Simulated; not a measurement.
# Rb2Se2H2, PBE: a self-consistent calculation at fixed positions

Program: an electronic-structure code (development build), plane waves with its own PAW datasets. The cell is a known structure type with other elements put in, then strained and with its atoms displaced. It was generated, and needn't be a real material.

## Input

Lengths are in Å, energies in eV and positions fractional. Keys for the starting density, mixing and convergence are left out.

```yaml
crystal:
  lattice:
    - [-7.307967, 0.147739, -0.071806]
    - [0.099568, -3.545181, 3.511244]
    - [-0.035251, 3.562323, 3.528707]
  atoms:
    - { symbol: Rb, position: [0.520363, 0.539905, 0.500176] }
    - { symbol: Rb, position: [0.975413, 0.455227, 0.483629] }
    - { symbol: Se, position: [0.257604, 0.444731, 0.982031] }
    - { symbol: Se, position: [0.778179, 0.019974, 0.437556] }
    - { symbol: H, position: [0.758059, 0.973451, 0.119116] }
    - { symbol: H, position: [0.235048, 0.11008, 0.990513] }
kpoints:
  mp_grid: { grid: [3, 4, 4], shift: [0.5, 0.5, 0.0] }
magnetization:
  spin_polarized: false
scf:
  occupations: { method: fermi_dirac, width: 0.1278 }
  lower_state_search: "off"
hamiltonian:
  pseudopotentials: { kind: paw }
  xc: pbe
basis:
  ecutwfc: 420
```

## Result

- Free energy: -17506.1403 eV per cell, -2917.6901 eV per atom (its zero depends on the PAW datasets)
- Energy extrapolated to zero smearing: -17506.1402 eV per cell
- Valence electrons: 52
- k-points at the start of the run: 24
- Spin: not polarised

Electrons near each atom are the smooth valence density's integral over a sphere (radii in Å: Rb 1.40, Se 1.40, H 0.66). The spheres may overlap, only waves up to 11 Å⁻¹ are summed, and the values aren't ionic charges.

| Atom | Electrons |
|---|---|
| Rb 1 | 7.53 |
| Rb 2 | 7.62 |
| Se 3 | 15.05 |
| Se 4 | 15.22 |
| H 5 | 0.60 |
| H 6 | 0.58 |

Long-wave Fourier components of the smooth valence density, as its integral over the cell times exp(-iG·r), in electrons:

| h k l | d, Å | Re | Im |
|---|---|---|---|
| 1 0 0 | 7.303 | 2.04 | 1.88 |
| 0 0 1 | 5.014 | -10.8 | -5.03 |
| 0 1 0 | 4.986 | -10.5 | -7.10 |
| 1 -1 0 | 4.199 | 6.48 | 26.8 |
| 1 0 1 | 4.161 | 4.50 | -28.2 |
| 1 0 -1 | 4.106 | -9.64 | -24.9 |
| 1 1 0 | 4.041 | -0.46 | 20.4 |
| 2 0 0 | 3.651 | -14.9 | 5.53 |
| 0 1 -1 | 3.552 | -11.5 | 2.87 |
| 0 1 1 | 3.519 | -11.8 | -8.82 |
| 1 -1 1 | 3.244 | 8.14 | -0.51 |
| 1 -1 -1 | 3.194 | 0.63 | -1.88 |
| 1 1 1 | 3.147 | -3.76 | 2.88 |
| 1 1 -1 | 3.146 | -10.1 | 5.47 |

This state isn't known to be the ground state.
